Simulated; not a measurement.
# Th2Br8, a composed functional: a self-consistent calculation at fixed positions

Program: an electronic-structure code (development build), plane waves with its own PAW datasets. The cell matches entry 4031208 of the Crystallography Open Database, at 1.046 times its volume per atom.

## Input

Lengths are in Å, energies in eV and positions fractional. Keys for the starting density, mixing and convergence are left out.

```yaml
crystal:
  lattice:
    - [-4.532572, 4.532572, 4.041302]
    - [4.532572, -4.532572, 4.041302]
    - [4.532572, 4.532572, -4.041302]
  atoms:
    - { symbol: Th, position: [0.125, 0.875, 0.25] }
    - { symbol: Th, position: [0.875, 0.125, 0.75] }
    - { symbol: Br, position: [0.357, 0.796, 0.561] }
    - { symbol: Br, position: [0.796, 0.735, 0.439] }
    - { symbol: Br, position: [0.735, 0.796, 0.939] }
    - { symbol: Br, position: [0.796, 0.357, 0.061] }
    - { symbol: Br, position: [0.643, 0.204, 0.439] }
    - { symbol: Br, position: [0.204, 0.643, 0.939] }
    - { symbol: Br, position: [0.265, 0.204, 0.061] }
    - { symbol: Br, position: [0.204, 0.265, 0.561] }
kpoints:
  mp_grid: { grid: [3, 3, 3], shift: [0.5, 0.5, 0.5] }
magnetization:
  spin_polarized: false
scf:
  occupations: { method: gaussian, width: 0.0652 }
  lower_state_search: "off"
hamiltonian:
  pseudopotentials: { kind: paw }
  xc: { exchange: r2scan, correlation: pbesol }
basis:
  ecutwfc: 500
```

## Result

- Free energy: -48933.8612 eV per cell, -4893.3861 eV per atom (its zero depends on the PAW datasets)
- Energy extrapolated to zero smearing: -48933.8612 eV per cell
- Valence electrons: 80
- k-points at the start of the run: 6
- Spin: not polarised

Electrons near each atom are the smooth valence density's integral over a sphere (radii in Å: Th 1.40, Br 1.40). The spheres may overlap, only waves up to 11 Å⁻¹ are summed, and the values aren't ionic charges.

| Atom | Electrons |
|---|---|
| Th 1 | 8.33 |
| Th 2 | 8.33 |
| Br 3 | 6.15 |
| Br 4 | 6.15 |
| Br 5 | 6.15 |
| Br 6 | 6.15 |
| Br 7 | 6.15 |
| Br 8 | 6.15 |
| Br 9 | 6.15 |
| Br 10 | 6.15 |

Long-wave Fourier components of the smooth valence density, as its integral over the cell times exp(-iG·r), in electrons:

| h k l | d, Å | Re | Im |
|---|---|---|---|
| 0 1 0 | 6.033 | 10.3 | 0.00 |
| 0 1 -1 | 6.033 | -10.3 | 0.00 |
| 1 0 0 | 6.033 | 10.3 | 0.00 |
| 1 0 -1 | 6.033 | 10.3 | 0.00 |
| 1 -1 1 | 4.533 | -18.5 | 0.00 |
| 1 -1 -1 | 4.533 | 18.5 | 0.00 |
| 0 1 1 | 3.624 | -1.43 | 0.00 |
| 0 1 -2 | 3.624 | 1.43 | 0.00 |
| 1 0 1 | 3.624 | 1.43 | 0.00 |
| 1 0 -2 | 3.624 | 1.43 | 0.00 |
| 1 -2 0 | 3.624 | 1.43 | 0.00 |
| 1 -2 1 | 3.624 | 1.43 | 0.00 |
| 2 -1 0 | 3.624 | 1.43 | 0.00 |
| 2 -1 -1 | 3.624 | -1.43 | 0.00 |

This state isn't known to be the ground state.
